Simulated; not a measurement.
# WCu2S4, PBE: a self-consistent calculation at fixed positions

Program: an electronic-structure code (development build), plane waves with its own PAW datasets. The cell matches entry 7117863 of the Crystallography Open Database, at 1.047 times its volume per atom.

## Input

Lengths are in Å, energies in eV and positions fractional. Keys for the starting density, mixing and convergence are left out.

```yaml
crystal:
  lattice:
    - [0.0, 5.528863, 0.0]
    - [5.528863, 0.0, 0.0]
    - [2.764432, 2.764432, -5.112564]
  atoms:
    - { symbol: W, position: [0.0, 0.0, 0.0] }
    - { symbol: Cu, position: [0.0, 0.5, 0.0] }
    - { symbol: Cu, position: [0.5, 0.0, 0.0] }
    - { symbol: S, position: [0.357, 0.357, 0.7622] }
    - { symbol: S, position: [0.643, 0.1192, 0.2378] }
    - { symbol: S, position: [0.8808, 0.8808, 0.7622] }
    - { symbol: S, position: [0.1192, 0.643, 0.2378] }
kpoints:
  mp_grid: { grid: [4, 4, 4], shift: [0.0, 0.0, 0.5] }
magnetization:
  spin_polarized: false
scf:
  occupations: { method: fermi_dirac }
  lower_state_search: "off"
hamiltonian:
  pseudopotentials: { kind: paw }
  xc: pbe
basis:
  ecutwfc: 420
```

## Result

- Free energy: -27246.5592 eV per cell, -3892.3656 eV per atom (its zero depends on the PAW datasets)
- Energy extrapolated to zero smearing: -27246.5589 eV per cell
- Valence electrons: 76
- k-points at the start of the run: 11
- Spin: not polarised

Electrons near each atom are the smooth valence density's integral over a sphere (radii in Å: W 1.40, Cu 1.40, S 1.32). The spheres may overlap, only waves up to 11 Å⁻¹ are summed, and the values aren't ionic charges.

| Atom | Electrons |
|---|---|
| W 1 | 12.88 |
| Cu 2 | 18.87 |
| Cu 3 | 18.87 |
| S 4 | 5.50 |
| S 5 | 5.50 |
| S 6 | 5.50 |
| S 7 | 5.50 |

Long-wave Fourier components of the smooth valence density, as its integral over the cell times exp(-iG·r), in electrons:

| h k l | d, Å | Re | Im |
|---|---|---|---|
| 0 0 1 | 5.113 | 46.4 | 0.00 |
| 0 1 0 | 4.863 | 11.5 | 0.00 |
| 0 1 1 | 4.863 | 11.5 | 0.00 |
| 1 0 0 | 4.863 | 11.5 | 0.00 |
| 1 0 1 | 4.863 | 11.5 | 0.00 |
| 1 -1 0 | 3.909 | -22.6 | 0.00 |
| 1 1 1 | 3.909 | -22.6 | 0.00 |
| 1 1 0 | 3.106 | -22.0 | 10.9 |
| 1 1 2 | 3.106 | -22.0 | -10.9 |
| 1 -1 1 | 3.106 | -22.0 | 10.9 |
| 1 -1 -1 | 3.106 | -22.0 | -10.9 |
| 0 1 2 | 2.901 | 6.48 | 0.00 |
| 0 1 -1 | 2.901 | 6.48 | 0.00 |
| 1 0 2 | 2.901 | 6.48 | 0.00 |

This state isn't known to be the ground state.
